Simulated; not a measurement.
# Zr2Cr4, PBEsol: a self-consistent calculation at fixed positions

Program: an electronic-structure code (development build), plane waves with its own PAW datasets. The cell is strained, with displaced atoms. It was generated, and needn't be a real material.

## Input

Lengths are in Å, energies in eV and positions fractional. Keys for the starting density, mixing and convergence are left out.

```yaml
crystal:
  lattice:
    - [-0.151546, 3.815419, 3.701588]
    - [3.712141, 0.018608, 3.531435]
    - [3.736755, 3.66988, -0.006007]
  atoms:
    - { symbol: Zr, position: [0.934403, 0.00918, 0.036415] }
    - { symbol: Zr, position: [0.195616, 0.286448, 0.245554] }
    - { symbol: Cr, position: [0.603601, 0.669131, 0.606215], spin: 3, spin_axis: [-0.76203, 0.60885, 0.22048] }
    - { symbol: Cr, position: [0.15857, 0.581068, 0.609856], spin: 3, spin_axis: [0.08379, -0.31252, -0.94621] }
    - { symbol: Cr, position: [0.59715, 0.602604, 0.09135], spin: 3, spin_axis: [-0.73928, -0.49143, 0.4604] }
    - { symbol: Cr, position: [0.604222, 0.108946, 0.691432], spin: 3, spin_axis: [-0.09972, -0.37567, -0.92137] }
kpoints:
  mp_grid: { grid: [4, 4, 4], shift: [0.5, 0.5, 0.5] }
magnetization:
  noncollinear: true
  spin_orbit: false
scf:
  occupations: { method: fermi_dirac }
hamiltonian:
  pseudopotentials: { kind: paw }
  xc: pbesol
basis:
  ecutwfc: 420
```

## Result

- Free energy: -21651.8879 eV per cell, -3608.6480 eV per atom (its zero depends on the PAW datasets)
- Energy extrapolated to zero smearing: -21651.7578 eV per cell
- Valence electrons: 80
- k-points at the start of the run: 64
- Spin: spinor wavefunctions
- Total spin moment of the cell: about (0.1, -0.3, -0.3) μB

Electrons near each atom are the smooth valence density's integral over a sphere (radii in Å: Zr 1.40, Cr 1.40). The spheres may overlap, only waves up to 11 Å⁻¹ are summed, and the values aren't ionic charges. The spin moments are the program's own, under a smooth weight round each atom that overlaps its neighbours', so an atom can show some of a neighbour's spin and they needn't add up to the total.

| Atom | Electrons | Spin moment (x, y, z), μB |
|---|---|---|
| Zr 1 | 10.06 | -0.01, 0.03, 0.03 |
| Zr 2 | 10.01 | 0.00, 0.03, 0.02 |
| Cr 3 | 13.50 | -0.36, 0.29, 0.65 |
| Cr 4 | 13.39 | 0.11, -0.81, -0.80 |
| Cr 5 | 13.56 | -0.10, -0.13, 0.00 |
| Cr 6 | 13.51 | 0.41, 0.27, -0.24 |

Long-wave Fourier components of the smooth valence density, as the integral over the cell of the density times exp(-iG·r), in electrons:

| h k l | d, Å | Re | Im |
|---|---|---|---|
| 1 0 0 | 4.471 | -10.9 | 6.36 |
| 0 0 1 | 4.244 | -3.93 | 8.57 |
| 1 1 1 | 4.238 | -3.65 | -9.56 |
| 0 1 0 | 4.202 | -9.32 | 6.58 |
| 0 1 1 | 3.796 | 1.69 | -0.94 |
| 1 0 1 | 3.729 | -2.79 | -1.42 |
| 1 1 0 | 3.614 | -1.73 | 2.01 |
| 1 -1 0 | 2.704 | 9.26 | 12.8 |
| 1 0 -1 | 2.680 | 8.09 | 12.3 |
| 2 1 1 | 2.654 | 6.81 | 9.53 |
| 1 1 2 | 2.618 | 10.2 | -8.84 |
| 1 2 1 | 2.559 | 7.34 | 11.7 |
| 0 1 -1 | 2.541 | 9.55 | -5.56 |
| 1 -1 -1 | 2.336 | 13.8 | 12.6 |

This state isn't known to be the ground state.
